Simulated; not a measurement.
# GeS4ErLi2, PBE: a self-consistent calculation at fixed positions

Program: an electronic-structure code (development build), plane waves with its own PAW datasets. The cell is disordered. It was generated, and needn't be a real material.

## Input

Lengths are in Å, energies in eV and positions fractional. Keys for the starting density, mixing and convergence are left out.

```yaml
crystal:
  lattice:
    - [5.414903, 0.27505, -0.261771]
    - [-0.732429, 5.384885, -1.15511]
    - [1.258191, 0.392292, 5.977367]
  atoms:
    - { symbol: Ge, position: [0.56391, 0.366181, 0.970667] }
    - { symbol: S, position: [0.717886, 0.50167, 0.577862] }
    - { symbol: S, position: [0.287528, 0.557234, 0.483543] }
    - { symbol: S, position: [0.416577, 0.943339, 0.742042] }
    - { symbol: S, position: [0.506536, 0.160969, 0.331011] }
    - { symbol: Er, position: [0.965791, 0.001513, 0.497126] }
    - { symbol: Li, position: [0.760817, 0.852364, 0.996929] }
    - { symbol: Li, position: [0.085219, 0.451186, 0.894481] }
kpoints:
  mp_grid: { grid: [4, 4, 3], shift: [0.5, 0.5, 0.0] }
magnetization:
  spin_polarized: false
scf:
  occupations: { method: fermi_dirac }
  lower_state_search: "off"
hamiltonian:
  pseudopotentials: { kind: paw }
  xc: pbe
basis:
  ecutwfc: 420
```

## Result

- Free energy: -20400.4680 eV per cell, -2550.0585 eV per atom (its zero depends on the PAW datasets)
- Energy extrapolated to zero smearing: -20400.1360 eV per cell
- Valence electrons: 66
- k-points at the start of the run: 24
- Spin: not polarised

Electrons near each atom are the smooth valence density's integral over a sphere (radii in Å: Ge 1.40, S 1.32, Er 1.40, Li 1.40). The spheres may overlap, only waves up to 11 Å⁻¹ are summed, and the values aren't ionic charges.

| Atom | Electrons |
|---|---|
| Ge 1 | 12.64 |
| S 2 | 5.16 |
| S 3 | 5.11 |
| S 4 | 5.14 |
| S 5 | 5.21 |
| Er 6 | 19.86 |
| Li 7 | 2.49 |
| Li 8 | 2.47 |

Long-wave Fourier components of the smooth valence density, as its integral over the cell times exp(-iG·r), in electrons:

| h k l | d, Å | Re | Im |
|---|---|---|---|
| 0 0 1 | 5.964 | -14.4 | 5.97 |
| 0 1 0 | 5.471 | 7.63 | -8.73 |
| 1 0 0 | 5.351 | -1.55 | 7.78 |
| 0 1 -1 | 4.394 | -16.9 | -4.29 |
| 1 0 1 | 4.322 | -22.3 | 1.12 |
| 1 -1 0 | 3.918 | 14.6 | -7.56 |
| 0 1 1 | 3.746 | -20.4 | -8.90 |
| 1 1 0 | 3.740 | 20.8 | 9.31 |
| 1 0 -1 | 3.713 | -20.9 | 3.31 |
| 1 -1 1 | 3.675 | -9.87 | -11.9 |
| 1 1 -1 | 3.172 | -14.8 | 1.78 |
| 1 1 1 | 3.164 | -5.04 | 1.23 |
| 0 0 2 | 2.982 | 25.6 | 6.21 |
| 1 -1 -1 | 2.982 | -10.8 | -8.10 |

This state isn't known to be the ground state.
